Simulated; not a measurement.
# RbAlF4, PBE: a self-consistent calculation at fixed positions

Program: an electronic-structure code (development build), plane waves with its own PAW datasets. The cell is strained, with displaced atoms. It was generated, and needn't be a real material.

## Input

Lengths are in Å, energies in eV and positions fractional. Keys for the starting density, mixing and convergence are left out.

```yaml
crystal:
  lattice:
    - [3.707846, -0.001422, -0.008916]
    - [-0.001422, 3.751722, -0.01446]
    - [-0.015368, -0.024924, 6.408728]
  atoms:
    - { symbol: Rb, position: [0.503086, 0.517105, 0.509056] }
    - { symbol: Al, position: [0.014884, 0.989445, 0.995798] }
    - { symbol: F, position: [0.492934, 0.993119, 0.999153] }
    - { symbol: F, position: [0.990317, 0.499788, 0.004151] }
    - { symbol: F, position: [0.003952, 0.997713, 0.282079] }
    - { symbol: F, position: [0.997949, 0.00456, 0.721721] }
kpoints:
  mp_grid: { grid: [5, 5, 3], shift: [0.5, 0.0, 0.5] }
magnetization:
  spin_polarized: false
scf:
  occupations: { method: methfessel_paxton, width: 0.0658 }
  lower_state_search: "off"
hamiltonian:
  pseudopotentials: { kind: paw }
  xc: pbe
basis:
  ecutwfc: 420
```

## Result

- Free energy: -7047.1504 eV per cell, -1174.5251 eV per atom (its zero depends on the PAW datasets)
- Energy extrapolated to zero smearing: -7047.1504 eV per cell
- Valence electrons: 40
- k-points at the start of the run: 38
- Spin: not polarised

Electrons near each atom are the smooth valence density's integral over a sphere (radii in Å: Rb 1.40, Al 1.40, F 0.96). The spheres may overlap, only waves up to 11 Å⁻¹ are summed, and the values aren't ionic charges.

| Atom | Electrons |
|---|---|
| Rb 1 | 7.45 |
| Al 2 | 4.23 |
| F 3 | 6.81 |
| F 4 | 6.79 |
| F 5 | 6.74 |
| F 6 | 6.77 |

Long-wave Fourier components of the smooth valence density, as its integral over the cell times exp(-iG·r), in electrons:

| h k l | d, Å | Re | Im |
|---|---|---|---|
| 0 0 1 | 6.409 | 5.47 | 0.33 |
| 0 1 0 | 3.752 | 7.72 | 0.80 |
| 1 0 0 | 3.708 | 7.67 | 0.04 |
| 0 1 -1 | 3.249 | 2.66 | -0.15 |
| 0 1 1 | 3.227 | 3.05 | -0.24 |
| 1 0 -1 | 3.216 | 3.05 | 0.36 |
| 0 0 2 | 3.204 | 5.67 | -0.46 |
| 1 0 1 | 3.203 | 2.61 | -0.45 |
| 1 -1 0 | 2.638 | 3.67 | -0.06 |
| 1 1 0 | 2.636 | 3.68 | -1.35 |
| 0 1 -2 | 2.446 | -11.9 | -0.28 |
| 1 1 -1 | 2.446 | -14.4 | -0.64 |
| 1 -1 1 | 2.441 | -14.8 | -0.30 |
| 1 -1 -1 | 2.438 | -14.0 | -0.90 |

This state isn't known to be the ground state.
